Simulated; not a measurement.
# Cu4O3SeCl4H4, r2SCAN: a self-consistent calculation at fixed positions

Program: an electronic-structure code (development build), plane waves with its own PAW datasets. The cell is a crystal's, with a point defect. It was generated, and needn't be a real material.

## Input

Lengths are in Å, energies in eV and positions fractional. Keys for the starting density, mixing and convergence are left out.

```yaml
crystal:
  lattice:
    - [3.711581, 0.123583, 4.840401]
    - [0.035615, 6.93306, 0.141358]
    - [-2.834211, 0.089943, 4.980119]
  atoms:
    - { symbol: Cu, position: [0.018015, 0.113961, 0.265604] }
    - { symbol: Cu, position: [0.959955, 0.615143, 0.264093] }
    - { symbol: Cu, position: [0.965102, 0.87123, 0.749314] }
    - { symbol: Cu, position: [0.045064, 0.389271, 0.734675] }
    - { symbol: O, position: [0.888203, 0.146476, 0.652053] }
    - { symbol: O, position: [0.120804, 0.649797, 0.859405] }
    - { symbol: O, position: [0.115058, 0.854649, 0.345278] }
    - { symbol: Se, position: [0.890147, 0.354882, 0.145205] }
    - { symbol: Cl, position: [0.295463, 0.087818, 0.828701] }
    - { symbol: Cl, position: [0.684811, 0.597073, 0.677499] }
    - { symbol: Cl, position: [0.693114, 0.91327, 0.172702] }
    - { symbol: Cl, position: [0.311056, 0.408973, 0.31868] }
    - { symbol: H, position: [0.669765, 0.12362, 0.855519] }
    - { symbol: H, position: [0.327336, 0.640175, 0.640594] }
    - { symbol: H, position: [0.322828, 0.874545, 0.145837] }
    - { symbol: H, position: [0.673533, 0.371356, 0.344486] }
kpoints:
  mp_grid: { grid: [3, 3, 4], shift: [0.0, 0.5, 0.5] }
magnetization:
  spin_polarized: false
scf:
  occupations: { method: fermi_dirac, width: 0.0233 }
  lower_state_search: "off"
hamiltonian:
  pseudopotentials: { kind: paw }
  xc: r2scan
basis:
  ecutwfc: 500
```

## Result

- Free energy: -38101.9306 eV per cell, -2381.3707 eV per atom (its zero depends on the PAW datasets)
- Energy extrapolated to zero smearing: -38101.9243 eV per cell
- Valence electrons: 142
- k-points at the start of the run: 18
- Spin: not polarised

Electrons near each atom are the smooth valence density's integral over a sphere (radii in Å: Cu 1.40, O 0.95, Se 1.40, Cl 1.28, H 0.66). The spheres may overlap, only waves up to 11 Å⁻¹ are summed, and the values aren't ionic charges.

| Atom | Electrons |
|---|---|
| Cu 1 | 19.02 |
| Cu 2 | 18.83 |
| Cu 3 | 18.49 |
| Cu 4 | 18.69 |
| O 5 | 5.57 |
| O 6 | 5.58 |
| O 7 | 5.61 |
| Se 8 | 16.07 |
| Cl 9 | 6.19 |
| Cl 10 | 6.21 |
| Cl 11 | 6.19 |
| Cl 12 | 6.23 |
| H 13 | 0.46 |
| H 14 | 0.46 |
| H 15 | 0.49 |
| H 16 | 0.78 |

Long-wave Fourier components of the smooth valence density, as its integral over the cell times exp(-iG·r), in electrons:

| h k l | d, Å | Re | Im |
|---|---|---|---|
| 0 1 0 | 6.928 | -6.36 | -5.24 |
| 1 0 0 | 5.618 | 81.2 | 6.13 |
| 0 0 1 | 5.279 | 1.22 | -6.83 |
| 1 0 1 | 4.915 | 7.03 | -2.39 |
| 1 1 0 | 4.429 | -6.77 | -5.53 |
| 1 -1 0 | 4.301 | -0.83 | 2.40 |
| 0 1 1 | 4.233 | -7.06 | 0.16 |
| 0 1 -1 | 4.165 | 5.58 | -5.35 |
| 1 1 1 | 4.090 | -18.1 | -6.11 |
| 1 -1 1 | 3.932 | -15.1 | 6.61 |
| 0 2 0 | 3.464 | 5.95 | 6.86 |
| 1 0 -1 | 3.266 | -6.68 | 6.93 |
| 2 0 1 | 3.011 | 7.32 | 1.35 |
| 1 2 0 | 2.989 | -2.39 | 2.95 |

This state isn't known to be the ground state.
